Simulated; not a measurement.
# Ce4S6, BLYP: a self-consistent calculation at fixed positions

Program: an electronic-structure code (development build), plane waves with its own PAW datasets. The cell is a known structure type with other elements put in, then strained and with its atoms displaced. It was generated, and needn't be a real material.

## Input

Lengths are in Å, energies in eV and positions fractional. Keys for the starting density, mixing and convergence are left out.

```yaml
crystal:
  lattice:
    - [7.085392, -0.003068, 0.009372]
    - [-3.535164, 2.034179, 6.350298]
    - [-3.540039, -6.127715, 0.005375]
  atoms:
    - { symbol: Ce, position: [0.707599, 0.059297, 0.361969] }
    - { symbol: Ce, position: [0.296194, 0.451994, 0.144454] }
    - { symbol: Ce, position: [0.291836, 0.950869, 0.646696] }
    - { symbol: Ce, position: [0.68918, 0.539372, 0.847806] }
    - { symbol: S, position: [0.808304, 0.750712, 0.252889] }
    - { symbol: S, position: [0.193368, 0.743845, 0.948358] }
    - { symbol: S, position: [0.493869, 0.745235, 0.550966] }
    - { symbol: S, position: [0.195463, 0.246538, 0.760522] }
    - { symbol: S, position: [0.799663, 0.238161, 0.051277] }
    - { symbol: S, position: [0.50608, 0.259807, 0.444001] }
kpoints:
  mp_grid: { grid: [4, 3, 3], shift: [0.0, 0.0, 0.5] }
magnetization:
  spin_polarized: false
scf:
  occupations: { method: gaussian, width: 0.0699 }
  lower_state_search: "off"
hamiltonian:
  pseudopotentials: { kind: paw }
  xc: blyp
basis:
  ecutwfc: 420
```

## Result

- Free energy: -31838.7536 eV per cell, -3183.8754 eV per atom (its zero depends on the PAW datasets)
- Energy extrapolated to zero smearing: -31838.6827 eV per cell
- Valence electrons: 84
- k-points at the start of the run: 19
- Spin: not polarised

Electrons near each atom are the smooth valence density's integral over a sphere (radii in Å: Ce 1.40, S 1.32). The spheres may overlap, only waves up to 11 Å⁻¹ are summed, and the values aren't ionic charges.

| Atom | Electrons |
|---|---|
| Ce 1 | 9.31 |
| Ce 2 | 9.33 |
| Ce 3 | 9.31 |
| Ce 4 | 9.31 |
| S 5 | 5.43 |
| S 6 | 5.42 |
| S 7 | 5.42 |
| S 8 | 5.47 |
| S 9 | 5.43 |
| S 10 | 5.44 |

Long-wave Fourier components of the smooth valence density, as its integral over the cell times exp(-iG·r), in electrons:

| h k l | d, Å | Re | Im |
|---|---|---|---|
| 0 1 0 | 6.358 | -0.53 | -1.02 |
| 0 0 1 | 5.841 | -0.23 | 0.41 |
| 1 0 -1 | 5.839 | -0.36 | -0.50 |
| 1 -1 0 | 5.835 | 0.21 | -0.03 |
| 1 0 0 | 5.170 | -12.9 | -0.23 |
| 1 -1 -1 | 5.157 | -13.0 | 0.17 |
| 0 1 -1 | 5.149 | -14.1 | -0.42 |
| 0 1 1 | 3.770 | -17.4 | -0.27 |
| 1 1 -1 | 3.766 | -18.2 | 0.14 |
| 1 -2 0 | 3.758 | -17.3 | -0.03 |
| 2 -1 -1 | 3.543 | 13.2 | 1.19 |
| 1 -1 1 | 3.541 | 13.4 | 0.85 |
| 1 0 -2 | 3.538 | 13.2 | 0.56 |
| 1 1 0 | 3.246 | 2.05 | 0.55 |

This state isn't known to be the ground state.
